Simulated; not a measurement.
# Hg4Na2, PBE: a self-consistent calculation at fixed positions

Program: an electronic-structure code (development build), plane waves with its own PAW datasets. The cell is strained, with displaced atoms. It was generated, and needn't be a real material.

## Input

Lengths are in Å, energies in eV and positions fractional. Keys for the starting density, mixing and convergence are left out.

```yaml
crystal:
  lattice:
    - [2.5607, 4.37895, -0.007366]
    - [-2.527758, 4.354467, 3.254514]
    - [2.527015, -4.364965, 3.268089]
  atoms:
    - { symbol: Hg, position: [0.418603, 0.425268, 0.144429] }
    - { symbol: Hg, position: [0.345884, 0.927564, 0.586263] }
    - { symbol: Hg, position: [0.663886, 0.088488, 0.415648] }
    - { symbol: Hg, position: [0.622306, 0.653939, 0.87336] }
    - { symbol: Na, position: [0.964247, 0.976829, 0.027811] }
    - { symbol: Na, position: [0.02341, 0.492438, 0.539209] }
kpoints:
  mp_grid: { grid: [4, 4, 4], shift: [0.5, 0.5, 0.5] }
magnetization:
  spin_polarized: false
scf:
  occupations: { method: fermi_dirac }
  lower_state_search: "off"
hamiltonian:
  pseudopotentials: { kind: paw }
  xc: pbe
basis:
  ecutwfc: 420
```

## Result

- Free energy: -58226.8731 eV per cell, -9704.4789 eV per atom (its zero depends on the PAW datasets)
- Energy extrapolated to zero smearing: -58226.8401 eV per cell
- Valence electrons: 98
- k-points at the start of the run: 32
- Spin: not polarised

Electrons near each atom are the smooth valence density's integral over a sphere (radii in Å: Hg 1.40, Na 1.40). The spheres may overlap, only waves up to 11 Å⁻¹ are summed, and the values aren't ionic charges.

| Atom | Electrons |
|---|---|
| Hg 1 | 18.59 |
| Hg 2 | 18.73 |
| Hg 3 | 18.63 |
| Hg 4 | 18.70 |
| Na 5 | 8.34 |
| Na 6 | 8.29 |

Long-wave Fourier components of the smooth valence density, as its integral over the cell times exp(-iG·r), in electrons:

| h k l | d, Å | Re | Im |
|---|---|---|---|
| 0 0 1 | 5.236 | -6.71 | -0.53 |
| 0 1 0 | 5.229 | 4.80 | 5.53 |
| 1 0 0 | 4.412 | -27.6 | 4.39 |
| 0 1 -1 | 4.383 | -1.70 | 5.29 |
| 1 1 -1 | 4.369 | -18.3 | 12.1 |
| 1 0 -1 | 4.010 | -1.86 | 2.27 |
| 1 1 0 | 3.998 | 3.47 | 1.22 |
| 0 1 1 | 3.261 | -38.3 | 7.89 |
| 1 -1 0 | 2.970 | 2.83 | 4.32 |
| 1 0 1 | 2.968 | -1.17 | 6.51 |
| 1 1 -2 | 2.947 | -4.07 | 6.84 |
| 1 2 -1 | 2.940 | -1.37 | -7.49 |
| 0 1 -2 | 2.668 | 16.6 | -2.57 |
| 0 2 -1 | 2.665 | -14.1 | 7.10 |

This state isn't known to be the ground state.
